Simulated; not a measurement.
# Sr3As3Na3, r2SCAN: a self-consistent calculation at fixed positions

Program: an electronic-structure code (development build), plane waves with its own PAW datasets. The cell is a slab in vacuum. It was generated, and needn't be a real material.

## Input

Lengths are in Å, energies in eV and positions fractional. Keys for the starting density, mixing and convergence are left out.

```yaml
crystal:
  lattice:
    - [7.774966, 0.0, 0.0]
    - [-3.877025, 8.14201, 0.0]
    - [0.0, 0.0, 22.2631508]
  atoms:
    - { symbol: Sr, position: [0.297075, 0.761472, 0.54703412] }
    - { symbol: Sr, position: [0.962814, 0.356608, 0.45377578] }
    - { symbol: Sr, position: [0.548274, 0.481368, 0.48225947] }
    - { symbol: As, position: [0.881337, 0.755045, 0.54818098] }
    - { symbol: As, position: [0.183998, 0.379636, 0.5778652] }
    - { symbol: As, position: [0.572632, 0.134993, 0.51891031] }
    - { symbol: Na, position: [0.707623, 0.896761, 0.46446582] }
    - { symbol: Na, position: [0.997013, 0.748325, 0.42213481] }
    - { symbol: Na, position: [0.150581, 0.073386, 0.50710621] }
kpoints:
  mp_grid: { grid: [3, 3, 1], shift: [0.5, 0.5, 0.0] }
magnetization:
  spin_polarized: false
scf:
  occupations: { method: fermi_dirac }
hamiltonian:
  pseudopotentials: { kind: paw }
  xc: r2scan
basis:
  ecutwfc: 500
efield:
  axis: 3
  dipole_correction: true
  amplitude: 0.072
```

## Result

- Free energy: -29725.0038 eV per cell, -3302.7782 eV per atom (its zero depends on the PAW datasets)
- Energy extrapolated to zero smearing: -29724.8760 eV per cell
- Valence electrons: 102
- k-points at the start of the run: 5
- Spin: not polarised

Electrons near each atom are the smooth valence density's integral over a sphere (radii in Å: Sr 1.40, As 1.40, Na 1.40). The spheres may overlap, only waves up to 11 Å⁻¹ are summed, and the values aren't ionic charges.

| Atom | Electrons |
|---|---|
| Sr 1 | 7.97 |
| Sr 2 | 7.99 |
| Sr 3 | 8.00 |
| As 4 | 13.89 |
| As 5 | 13.76 |
| As 6 | 13.86 |
| Na 7 | 8.30 |
| Na 8 | 8.28 |
| Na 9 | 8.29 |

Long-wave Fourier components of the smooth valence density, as its integral over the cell times exp(-iG·r), in electrons:

| h k l | d, Å | Re | Im |
|---|---|---|---|
| 0 0 1 | 22.263 | -96.1 | 6.56 |
| 0 0 2 | 11.132 | 80.0 | -11.9 |
| 0 1 0 | 8.142 | 0.40 | 4.23 |
| 0 1 1 | 7.647 | 0.75 | -5.76 |
| 0 1 -1 | 7.647 | -4.28 | -1.48 |
| 0 0 3 | 7.421 | -57.9 | 15.1 |
| 1 0 0 | 7.020 | 11.9 | 0.94 |
| 1 -1 0 | 7.013 | 5.03 | -3.19 |
| 1 0 1 | 6.695 | -2.29 | -2.84 |
| 1 0 -1 | 6.695 | -17.3 | -1.11 |
| 1 -1 1 | 6.689 | -8.66 | 5.78 |
| 1 -1 -1 | 6.689 | -0.59 | 1.66 |
| 0 1 2 | 6.572 | 1.58 | 5.19 |
| 0 1 -2 | 6.572 | 9.12 | -1.44 |

This state isn't known to be the ground state.
